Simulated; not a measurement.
# Ir2CdHf2, RPBE: a self-consistent calculation at fixed positions

Program: an electronic-structure code (development build), plane waves with its own PAW datasets. The cell is a known structure type with other elements put in, at an estimated volume. It was generated, and needn't be a real material.

## Input

Lengths are in Å, energies in eV and positions fractional. Keys for the starting density, mixing and convergence are left out.

```yaml
crystal:
  lattice:
    - [-2.06626, 2.68959, 4.163425]
    - [4.132519, 0.0, 0.0]
    - [2.06626, 2.68959, -4.163425]
  atoms:
    - { symbol: Ir, position: [0.73034, 0.5, 0.73034] }
    - { symbol: Ir, position: [0.26966, 0.5, 0.26966] }
    - { symbol: Cd, position: [0.0, 0.0, 0.0] }
    - { symbol: Hf, position: [0.69995, 0.19995, 0.30005] }
    - { symbol: Hf, position: [0.30005, 0.80005, 0.69995] }
kpoints:
  mp_grid: { grid: [4, 5, 4], shift: [0.5, 0.5, 0.5] }
magnetization:
  spin_polarized: false
scf:
  occupations: { method: methfessel_paxton, width: 0.0643 }
  lower_state_search: "off"
hamiltonian:
  pseudopotentials: { kind: paw }
  xc: rpbe
basis:
  ecutwfc: 420
```

## Result

- Free energy: -63629.3818 eV per cell, -12725.8764 eV per atom (its zero depends on the PAW datasets)
- Energy extrapolated to zero smearing: -63629.3817 eV per cell
- Valence electrons: 106
- k-points at the start of the run: 26
- Spin: not polarised

Electrons near each atom are the smooth valence density's integral over a sphere (radii in Å: Ir 1.40, Cd 1.40, Hf 1.40). The spheres may overlap, only waves up to 11 Å⁻¹ are summed, and the values aren't ionic charges.

| Atom | Electrons |
|---|---|
| Ir 1 | 16.29 |
| Ir 2 | 16.29 |
| Cd 3 | 19.35 |
| Hf 4 | 23.87 |
| Hf 5 | 23.87 |

Long-wave Fourier components of the smooth valence density, as its integral over the cell times exp(-iG·r), in electrons:

| h k l | d, Å | Re | Im |
|---|---|---|---|
| 0 0 1 | 4.518 | 0.07 | 0.00 |
| 1 0 0 | 4.518 | 0.07 | 0.00 |
| 1 0 -1 | 4.163 | 8.24 | 0.00 |
| 0 1 0 | 3.702 | 3.47 | 0.00 |
| 1 -1 -1 | 3.702 | 3.49 | 0.00 |
| 0 1 1 | 3.277 | -19.8 | 0.00 |
| 1 -1 0 | 3.277 | -19.8 | 0.00 |
| 1 0 1 | 2.690 | 27.3 | 0.00 |
| 1 -1 -2 | 2.575 | 39.1 | 0.00 |
| 2 -1 -1 | 2.575 | 39.1 | 0.00 |
| 0 1 -1 | 2.575 | 39.1 | 0.00 |
| 1 1 0 | 2.575 | 39.1 | 0.00 |
| 1 0 -2 | 2.467 | 33.8 | 0.00 |
| 2 0 -1 | 2.467 | 33.8 | 0.00 |

This state isn't known to be the ground state.
